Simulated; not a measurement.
# Cd4Cr4P4, PBEsol: a self-consistent calculation at fixed positions

Program: an electronic-structure code (development build), plane waves with its own PAW datasets. The cell is a known structure type with other elements put in, at an estimated volume. It was generated, and needn't be a real material.

## Input

Lengths are in Å, energies in eV and positions fractional. Keys for the starting density, mixing and convergence are left out.

```yaml
crystal:
  lattice:
    - [6.336999, 0.0, 0.0]
    - [0.0, 3.877379, 0.0]
    - [0.0, 0.0, 7.233283]
  atoms:
    - { symbol: Cd, position: [0.1448, 0.25, 0.5613] }
    - { symbol: Cd, position: [0.3552, 0.75, 0.0613] }
    - { symbol: Cd, position: [0.6448, 0.25, 0.9387] }
    - { symbol: Cd, position: [0.8552, 0.75, 0.4387] }
    - { symbol: Cr, position: [0.0272, 0.25, 0.1715] }
    - { symbol: Cr, position: [0.4728, 0.75, 0.6715] }
    - { symbol: Cr, position: [0.5272, 0.25, 0.3285] }
    - { symbol: Cr, position: [0.9728, 0.75, 0.8285] }
    - { symbol: P, position: [0.7667, 0.25, 0.6237] }
    - { symbol: P, position: [0.7333, 0.75, 0.1237] }
    - { symbol: P, position: [0.2667, 0.25, 0.8763] }
    - { symbol: P, position: [0.2333, 0.75, 0.3763] }
kpoints:
  mp_grid: { grid: [3, 5, 3], shift: [0.0, 0.0, 0.5] }
magnetization:
  spin_polarized: false
scf:
  occupations: { method: fermi_dirac, width: 0.0109 }
  lower_state_search: "off"
hamiltonian:
  pseudopotentials: { kind: paw }
  xc: pbesol
basis:
  ecutwfc: 420
```

## Result

- Free energy: -49083.2314 eV per cell, -4090.2693 eV per atom (its zero depends on the PAW datasets)
- Energy extrapolated to zero smearing: -49083.2276 eV per cell
- Valence electrons: 156
- k-points at the start of the run: 12
- Spin: not polarised

Electrons near each atom are the smooth valence density's integral over a sphere (radii in Å: Cd 1.40, Cr 1.40, P 1.39). The spheres may overlap, only waves up to 11 Å⁻¹ are summed, and the values aren't ionic charges.

| Atom | Electrons |
|---|---|
| Cd 1 | 19.32 |
| Cd 2 | 19.32 |
| Cd 3 | 19.32 |
| Cd 4 | 19.32 |
| Cr 5 | 13.18 |
| Cr 6 | 13.18 |
| Cr 7 | 13.18 |
| Cr 8 | 13.18 |
| P 9 | 4.93 |
| P 10 | 4.93 |
| P 11 | 4.93 |
| P 12 | 4.93 |

Long-wave Fourier components of the smooth valence density, as its integral over the cell times exp(-iG·r), in electrons:

| h k l | d, Å | Re | Im |
|---|---|---|---|
| 1 0 1 | 4.766 | -17.2 | 0.00 |
| 1 0 -1 | 4.766 | -17.2 | 0.00 |
| 0 0 2 | 3.617 | 20.1 | 0.00 |
| 0 1 1 | 3.417 | -7.62 | 0.00 |
| 0 1 -1 | 3.417 | 7.62 | 0.00 |
| 2 0 0 | 3.168 | 15.3 | 0.00 |
| 1 0 2 | 3.141 | -28.2 | 0.00 |
| 1 0 -2 | 3.141 | 28.2 | 0.00 |
| 1 1 1 | 3.008 | 31.2 | 0.00 |
| 1 1 -1 | 3.008 | 31.2 | 0.00 |
| 1 -1 1 | 3.008 | -31.2 | 0.00 |
| 1 -1 -1 | 3.008 | -31.2 | 0.00 |
| 2 0 1 | 2.902 | 7.30 | 0.00 |
| 2 0 -1 | 2.902 | -7.30 | 0.00 |

This state isn't known to be the ground state.
